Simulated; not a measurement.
# Sr4Sb4Zn2, HSE06: a self-consistent calculation at fixed positions

Program: an electronic-structure code (development build), plane waves with its own PAW datasets. The cell is a known structure type with other elements put in, at an estimated volume. It was generated, and needn't be a real material.

## Input

Lengths are in Å, energies in eV and positions fractional. Keys for the starting density, mixing and convergence are left out.

```yaml
crystal:
  lattice:
    - [0.0, 0.0, 6.686413]
    - [6.789019, -3.454748, 3.343207]
    - [6.789019, 3.454748, -3.343207]
  atoms:
    - { symbol: Sr, position: [0.29777, 0.06494, 0.66048] }
    - { symbol: Sr, position: [0.70223, 0.93506, 0.33952] }
    - { symbol: Sr, position: [0.20223, 0.66048, 0.06494] }
    - { symbol: Sr, position: [0.79777, 0.33952, 0.93506] }
    - { symbol: Sb, position: [0.29336, 0.81765, 0.40437] }
    - { symbol: Sb, position: [0.70664, 0.18235, 0.59563] }
    - { symbol: Sb, position: [0.20664, 0.40437, 0.81765] }
    - { symbol: Sb, position: [0.79336, 0.59563, 0.18235] }
    - { symbol: Zn, position: [0.25, 0.5, 0.5] }
    - { symbol: Zn, position: [0.75, 0.5, 0.5] }
kpoints:
  mp_grid: { grid: [2, 2, 2], shift: [0, 0, 0] }
magnetization:
  spin_polarized: false
scf:
  occupations: { method: cold, width: 0.0213 }
hamiltonian:
  pseudopotentials: { kind: paw }
  xc: hse06
basis:
  ecutwfc: 420
```

## Result

The hybrid ran on the mesh above. Its free energy and density were then corrected to a 4×3×3 mesh, by adding the change that a PBE run showed between the two meshes.

- Free energy: -46789.4355 eV per cell, -4678.9435 eV per atom (its zero depends on the PAW datasets)
- Valence electrons: 124
- k-points at the start of the run: 5
- Spin: not polarised

Electrons near each atom are the smooth valence density's integral over a sphere (radii in Å: Sr 1.40, Sb 1.40, Zn 1.40). The spheres may overlap, only waves up to 11 Å⁻¹ are summed, and the values aren't ionic charges.

| Atom | Electrons |
|---|---|
| Sr 1 | 8.00 |
| Sr 2 | 8.00 |
| Sr 3 | 8.00 |
| Sr 4 | 8.00 |
| Sb 5 | 13.28 |
| Sb 6 | 13.28 |
| Sb 7 | 13.28 |
| Sb 8 | 13.28 |
| Zn 9 | 11.37 |
| Zn 10 | 11.37 |

Long-wave Fourier components of the smooth valence density, as its integral over the cell times exp(-iG·r), in electrons:

| h k l | d, Å | Re | Im |
|---|---|---|---|
| 0 1 1 | 6.789 | 26.4 | 0.00 |
| 0 0 1 | 6.158 | -26.4 | 0.00 |
| 0 1 0 | 6.158 | -26.4 | 0.00 |
| 1 0 -2 | 3.922 | -18.6 | 0.00 |
| 1 2 0 | 3.922 | 18.6 | 0.00 |
| 1 1 1 | 3.922 | -18.6 | 0.00 |
| 1 -1 -1 | 3.922 | 18.6 | 0.00 |
| 0 1 2 | 3.786 | -18.7 | 0.00 |
| 0 2 1 | 3.786 | -18.7 | 0.00 |
| 0 1 -1 | 3.455 | -33.7 | 0.00 |
| 0 2 2 | 3.394 | -39.0 | 0.00 |
| 2 1 -1 | 3.343 | 41.9 | 0.00 |
| 0 0 2 | 3.079 | 14.0 | 0.00 |
| 0 2 0 | 3.079 | 14.0 | 0.00 |

This state isn't known to be the ground state.
